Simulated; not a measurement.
# BrGa5Ir, PBE with spin-orbit coupling: a self-consistent calculation at fixed positions

Program: an electronic-structure code (development build), plane waves with its own PAW datasets. The cell is a known structure type with other elements put in, at an estimated volume. It was generated, and needn't be a real material.

## Input

Lengths are in Å, energies in eV and positions fractional. Keys for the starting density, mixing and convergence are left out.

```yaml
crystal:
  lattice:
    - [4.425164, 0.0, 0.0]
    - [0.0, 4.425164, 0.0]
    - [0.0, 0.0, 6.913998]
  atoms:
    - { symbol: Br, position: [0.0, 0.0, 0.0] }
    - { symbol: Ga, position: [0.0, 0.5, 0.313] }
    - { symbol: Ga, position: [0.5, 0.0, 0.313] }
    - { symbol: Ga, position: [0.0, 0.5, 0.687] }
    - { symbol: Ga, position: [0.5, 0.0, 0.687] }
    - { symbol: Ga, position: [0.5, 0.5, 0.0] }
    - { symbol: Ir, position: [0.0, 0.0, 0.5] }
kpoints:
  mp_grid: { grid: [4, 4, 3], shift: [0.5, 0.5, 0.5] }
magnetization:
  noncollinear: true
  spin_orbit: true
scf:
  occupations: { method: cold, width: 0.0379 }
hamiltonian:
  pseudopotentials: { kind: paw_fr }
  xc: pbe
basis:
  ecutwfc: 420
```

## Result

- Free energy: -33666.1413 eV per cell, -4809.4488 eV per atom (its zero depends on the PAW datasets)
- Energy extrapolated to zero smearing: -33666.1420 eV per cell
- Valence electrons: 89
- k-points at the start of the run: 6
- Spin: spinor wavefunctions, with every site's spin moment under 0.01 μB

Electrons near each atom are the smooth valence density's integral over a sphere (radii in Å: Br 1.40, Ga 1.40, Ir 1.40). The spheres may overlap, only waves up to 11 Å⁻¹ are summed, and the values aren't ionic charges.

| Atom | Electrons |
|---|---|
| Br 1 | 6.07 |
| Ga 2 | 12.00 |
| Ga 3 | 12.00 |
| Ga 4 | 12.00 |
| Ga 5 | 12.00 |
| Ga 6 | 11.71 |
| Ir 7 | 16.20 |

Long-wave Fourier components of the smooth valence density, as its integral over the cell times exp(-iG·r), in electrons:

| h k l | d, Å | Re | Im |
|---|---|---|---|
| 0 0 1 | 6.914 | -15.9 | 0.00 |
| 0 1 0 | 4.425 | 7.22 | 0.00 |
| 1 0 0 | 4.425 | 7.22 | 0.00 |
| 0 1 1 | 3.727 | -18.1 | 0.00 |
| 0 1 -1 | 3.727 | -18.1 | 0.00 |
| 1 0 1 | 3.727 | -18.1 | 0.00 |
| 1 0 -1 | 3.727 | -18.1 | 0.00 |
| 0 0 2 | 3.457 | -2.80 | 0.00 |
| 1 1 0 | 3.129 | -14.2 | 0.00 |
| 1 -1 0 | 3.129 | -14.2 | 0.00 |
| 1 1 1 | 2.851 | 15.6 | 0.00 |
| 1 1 -1 | 2.851 | 15.6 | 0.00 |
| 1 -1 1 | 2.851 | 15.6 | 0.00 |
| 1 -1 -1 | 2.851 | 15.6 | 0.00 |

This state isn't known to be the ground state.
